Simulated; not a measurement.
# PdSbGa, PBE: a self-consistent calculation at fixed positions

Program: an electronic-structure code (development build), plane waves with its own PAW datasets. The cell is disordered. It was generated, and needn't be a real material.

## Input

Lengths are in Å, energies in eV and positions fractional. Keys for the starting density, mixing and convergence are left out.

```yaml
crystal:
  lattice:
    - [3.824188, 0.448192, 0.413447]
    - [-0.380605, 4.129174, 0.646824]
    - [0.441447, 0.767566, 4.402044]
  atoms:
    - { symbol: Pd, position: [0.831302, 0.736693, 0.82412] }
    - { symbol: Sb, position: [0.201916, 0.098125, 0.131379] }
    - { symbol: Ga, position: [0.52979, 0.405819, 0.478594] }
kpoints:
  mp_grid: { grid: [5, 5, 4], shift: [0.5, 0.5, 0.5] }
magnetization:
  spin_polarized: false
scf:
  occupations: { method: fermi_dirac, width: 0.0212 }
  lower_state_search: "off"
hamiltonian:
  pseudopotentials: { kind: paw }
  xc: pbe
basis:
  ecutwfc: 420
```

## Result

- Free energy: -17240.4524 eV per cell, -5746.8175 eV per atom (its zero depends on the PAW datasets)
- Energy extrapolated to zero smearing: -17240.4512 eV per cell
- Valence electrons: 46
- k-points at the start of the run: 50
- Spin: not polarised

Electrons near each atom are the smooth valence density's integral over a sphere (radii in Å: Pd 1.40, Sb 1.40, Ga 1.40). The spheres may overlap, only waves up to 11 Å⁻¹ are summed, and the values aren't ionic charges.

| Atom | Electrons |
|---|---|
| Pd 1 | 17.08 |
| Sb 2 | 12.97 |
| Ga 3 | 11.78 |

Long-wave Fourier components of the smooth valence density, as its integral over the cell times exp(-iG·r), in electrons:

| h k l | d, Å | Re | Im |
|---|---|---|---|
| 0 0 1 | 4.164 | 3.49 | 3.23 |
| 0 1 0 | 3.988 | -0.94 | 1.92 |
| 1 0 0 | 3.775 | -0.19 | 3.74 |
| 0 1 1 | 3.465 | -3.46 | 1.50 |
| 1 0 1 | 3.164 | -2.11 | 1.60 |
| 1 -1 0 | 2.784 | 21.8 | -17.3 |
| 1 1 1 | 2.779 | -23.4 | -14.7 |
| 1 1 0 | 2.701 | -4.38 | 0.09 |
| 1 0 -1 | 2.533 | 24.6 | -6.28 |
| 0 1 -1 | 2.517 | 23.1 | 10.3 |
| 1 -1 -1 | 2.374 | 1.00 | -1.76 |
| 1 -1 1 | 2.259 | 2.17 | 2.13 |
| 0 1 2 | 2.136 | -14.8 | -15.7 |
| 0 0 2 | 2.082 | 1.65 | 2.14 |

This state isn't known to be the ground state.
